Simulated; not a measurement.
# Ce3GaBr3, r2SCAN: a self-consistent calculation at fixed positions

Program: an electronic-structure code (development build), plane waves with its own PAW datasets. The cell matches entry 8102915 of the Crystallography Open Database, at 1.010 times its volume per atom.

## Input

Lengths are in Å, energies in eV and positions fractional. Keys for the starting density, mixing and convergence are left out.

```yaml
crystal:
  lattice:
    - [6.02377473, 0.0, 0.0]
    - [0.0, 6.02377473, 0.0]
    - [0.0, 0.0, 6.02377473]
  atoms:
    - { symbol: Ce, position: [0.5, 0.5, 0.0], spin: 1.0 }
    - { symbol: Ce, position: [0.0, 0.5, 0.5], spin: 1.0 }
    - { symbol: Ce, position: [0.5, 0.0, 0.5], spin: 1.0 }
    - { symbol: Ga, position: [0.5, 0.5, 0.5] }
    - { symbol: Br, position: [0.5, 0.0, 0.0] }
    - { symbol: Br, position: [0.0, 0.5, 0.0] }
    - { symbol: Br, position: [0.0, 0.0, 0.5] }
kpoints:
  mp_grid: { grid: [3, 3, 3], shift: [0.0, 0.0, 0.0] }
magnetization:
  spin_polarized: true
scf:
  occupations: { method: gaussian, width: 0.0178 }
hamiltonian:
  pseudopotentials: { kind: paw }
  xc: r2scan
basis:
  ecutwfc: 500
```

## Result

- Free energy: -31948.6621 eV per cell, -4564.0946 eV per atom (its zero depends on the PAW datasets)
- Energy extrapolated to zero smearing: -31948.6621 eV per cell
- Valence electrons: 70
- k-points at the start of the run: 14 (the crystal's symmetry wasn't imposed)
- Spin: collinear
- Total spin moment of the cell: about 3.5 μB

Electrons near each atom are the smooth valence density's integral over a sphere (radii in Å: Ce 1.40, Ga 1.40, Br 1.40). The spheres may overlap, only waves up to 11 Å⁻¹ are summed, and the values aren't ionic charges. The spin moments are the program's own, from other spheres that don't overlap.

| Atom | Electrons | Spin moment, μB |
|---|---|---|
| Ce 1 | 9.32 | 1.09 |
| Ce 2 | 9.32 | 1.09 |
| Ce 3 | 9.32 | 1.09 |
| Ga 4 | 12.22 | -0.03 |
| Br 5 | 6.20 | -0.01 |
| Br 6 | 6.20 | -0.01 |
| Br 7 | 6.20 | -0.01 |

Long-wave Fourier components of the smooth valence density, as its integral over the cell times exp(-iG·r), in electrons:

| h k l | d, Å | Re | Im |
|---|---|---|---|
| 0 0 1 | 6.024 | -15.5 | 0.00 |
| 0 1 0 | 6.024 | -15.5 | 0.00 |
| 1 0 0 | 6.024 | -15.5 | 0.00 |
| 0 1 1 | 4.260 | -0.69 | 0.00 |
| 0 1 -1 | 4.260 | -0.69 | 0.00 |
| 1 0 1 | 4.260 | -0.69 | 0.00 |
| 1 0 -1 | 4.260 | -0.69 | 0.00 |
| 1 1 0 | 4.260 | -0.69 | 0.00 |
| 1 -1 0 | 4.260 | -0.69 | 0.00 |
| 1 1 1 | 3.478 | -3.63 | 0.00 |
| 1 1 -1 | 3.478 | -3.63 | 0.00 |
| 1 -1 1 | 3.478 | -3.63 | 0.00 |
| 1 -1 -1 | 3.478 | -3.63 | 0.00 |
| 0 0 2 | 3.012 | 31.7 | 0.00 |

This state isn't known to be the ground state. An open f shell has many self-consistent states, and a run often ends in a higher one.
